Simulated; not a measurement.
# CrS2Li, a composed functional: a self-consistent calculation at fixed positions

Program: an electronic-structure code (development build), plane waves with its own PAW datasets. The cell is strained, with displaced atoms. It was generated, and needn't be a real material.

## Input

Lengths are in Å, energies in eV and positions fractional. Keys for the starting density, mixing and convergence are left out.

```yaml
crystal:
  lattice:
    - [1.671389, 2.908883, 0.006458]
    - [-1.691017, 2.920215, 0.02428]
    - [-0.031044, 0.030912, 5.926345]
  atoms:
    - { symbol: Cr, position: [0.995434, 0.988097, 0.005438] }
    - { symbol: S, position: [0.318859, 0.304654, 0.207741] }
    - { symbol: S, position: [0.657917, 0.615088, 0.764761] }
    - { symbol: Li, position: [0.135851, 0.955569, 0.481981] }
kpoints:
  mp_grid: { grid: [6, 6, 3], shift: [0.0, 0.5, 0.0] }
magnetization:
  spin_polarized: false
scf:
  occupations: { method: fermi_dirac }
  lower_state_search: "off"
hamiltonian:
  pseudopotentials: { kind: paw }
  xc: { exchange: pbe, correlation: none }
basis:
  ecutwfc: 420
```

## Result

- Free energy: -5322.7909 eV per cell, -1330.6977 eV per atom (its zero depends on the PAW datasets)
- Energy extrapolated to zero smearing: -5322.7008 eV per cell
- Valence electrons: 29
- k-points at the start of the run: 54
- Spin: not polarised

Electrons near each atom are the smooth valence density's integral over a sphere (radii in Å: Cr 1.40, S 1.32, Li 1.40). The spheres may overlap, only waves up to 11 Å⁻¹ are summed, and the values aren't ionic charges.

| Atom | Electrons |
|---|---|
| Cr 1 | 13.78 |
| S 2 | 5.65 |
| S 3 | 5.49 |
| Li 4 | 3.05 |

Long-wave Fourier components of the smooth valence density, as the integral over the cell of the density times exp(-iG·r), in electrons:

| h k l | d, Å | Re | Im |
|---|---|---|---|
| 0 0 1 | 5.926 | 11.6 | -0.54 |
| 0 0 2 | 2.963 | 6.20 | -1.08 |
| 0 1 0 | 2.921 | 8.20 | 0.46 |
| 1 1 0 | 2.914 | 8.52 | -0.81 |
| 1 0 0 | 2.904 | 7.94 | -1.34 |
| 0 1 1 | 2.635 | 3.36 | -1.62 |
| 1 1 1 | 2.626 | 9.96 | 2.68 |
| 1 0 -1 | 2.612 | 10.7 | 1.96 |
| 0 1 -1 | 2.605 | 9.58 | 1.11 |
| 1 1 -1 | 2.604 | 3.32 | 1.33 |
| 1 0 1 | 2.604 | 3.44 | 0.50 |
| 0 1 2 | 2.095 | 8.67 | 0.96 |
| 1 1 2 | 2.089 | 9.57 | 0.37 |
| 1 0 -2 | 2.078 | 8.95 | -0.82 |

This state isn't known to be the ground state. Spin polarisation was switched off, and a magnetic state may lie much lower.
